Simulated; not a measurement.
# Ag2Y2N4, r2SCAN: a self-consistent calculation at fixed positions

Program: an electronic-structure code (development build), plane waves with its own PAW datasets. The cell is a known structure type with other elements put in, then strained and with its atoms displaced. It was generated, and needn't be a real material.

## Input

Lengths are in Å, energies in eV and positions fractional. Keys for the starting density, mixing and convergence are left out.

```yaml
crystal:
  lattice:
    - [1.797173, 3.117525, -0.008219]
    - [-1.823099, 3.132494, 0.001396]
    - [-0.033239, -0.013619, 12.552335]
  atoms:
    - { symbol: Ag, position: [0.338268, 0.328108, 0.253613] }
    - { symbol: Ag, position: [0.647993, 0.679919, 0.75403] }
    - { symbol: "Y", position: [0.992815, 0.000731, 0.994705] }
    - { symbol: "Y", position: [0.983887, 0.004455, 0.492928] }
    - { symbol: "N", position: [0.297738, 0.333631, 0.082337] }
    - { symbol: "N", position: [0.628782, 0.694372, 0.59571] }
    - { symbol: "N", position: [0.315159, 0.343763, 0.425777] }
    - { symbol: "N", position: [0.649045, 0.675393, 0.929953] }
kpoints:
  mp_grid: { grid: [6, 6, 2], shift: [0.0, 0.5, 0.5] }
magnetization:
  spin_polarized: false
scf:
  occupations: { method: fermi_dirac }
  lower_state_search: "off"
hamiltonian:
  pseudopotentials: { kind: paw }
  xc: r2scan
basis:
  ecutwfc: 500
```

## Result

- Free energy: -24465.7208 eV per cell, -3058.2151 eV per atom (its zero depends on the PAW datasets)
- Energy extrapolated to zero smearing: -24465.5620 eV per cell
- Valence electrons: 80
- k-points at the start of the run: 36
- Spin: not polarised

Electrons near each atom are the smooth valence density's integral over a sphere (radii in Å: Ag 1.40, Y 1.40, N 1.02). The spheres may overlap, only waves up to 11 Å⁻¹ are summed, and the values aren't ionic charges.

| Atom | Electrons |
|---|---|
| Ag 1 | 17.97 |
| Ag 2 | 18.08 |
| Y 3 | 9.18 |
| Y 4 | 9.08 |
| N 5 | 4.65 |
| N 6 | 4.67 |
| N 7 | 4.80 |
| N 8 | 4.78 |

Long-wave Fourier components of the smooth valence density, as its integral over the cell times exp(-iG·r), in electrons:

| h k l | d, Å | Re | Im |
|---|---|---|---|
| 0 0 1 | 12.552 | 0.33 | 0.11 |
| 0 0 2 | 6.276 | -6.46 | 2.02 |
| 0 0 3 | 4.184 | 1.31 | -0.43 |
| 0 1 0 | 3.144 | -7.27 | 0.57 |
| 0 0 4 | 3.138 | 31.0 | 0.73 |
| 1 1 0 | 3.125 | -9.17 | -0.33 |
| 1 0 0 | 3.121 | -10.7 | -1.11 |
| 0 1 1 | 3.052 | -28.9 | 1.76 |
| 0 1 -1 | 3.047 | 28.4 | -0.08 |
| 1 1 -1 | 3.034 | -28.3 | -2.26 |
| 1 0 -1 | 3.033 | 27.0 | 2.76 |
| 1 1 1 | 3.031 | 27.2 | -0.61 |
| 1 0 1 | 3.025 | -26.1 | -1.31 |
| 0 1 2 | 2.815 | 17.6 | -0.46 |

This state isn't known to be the ground state.
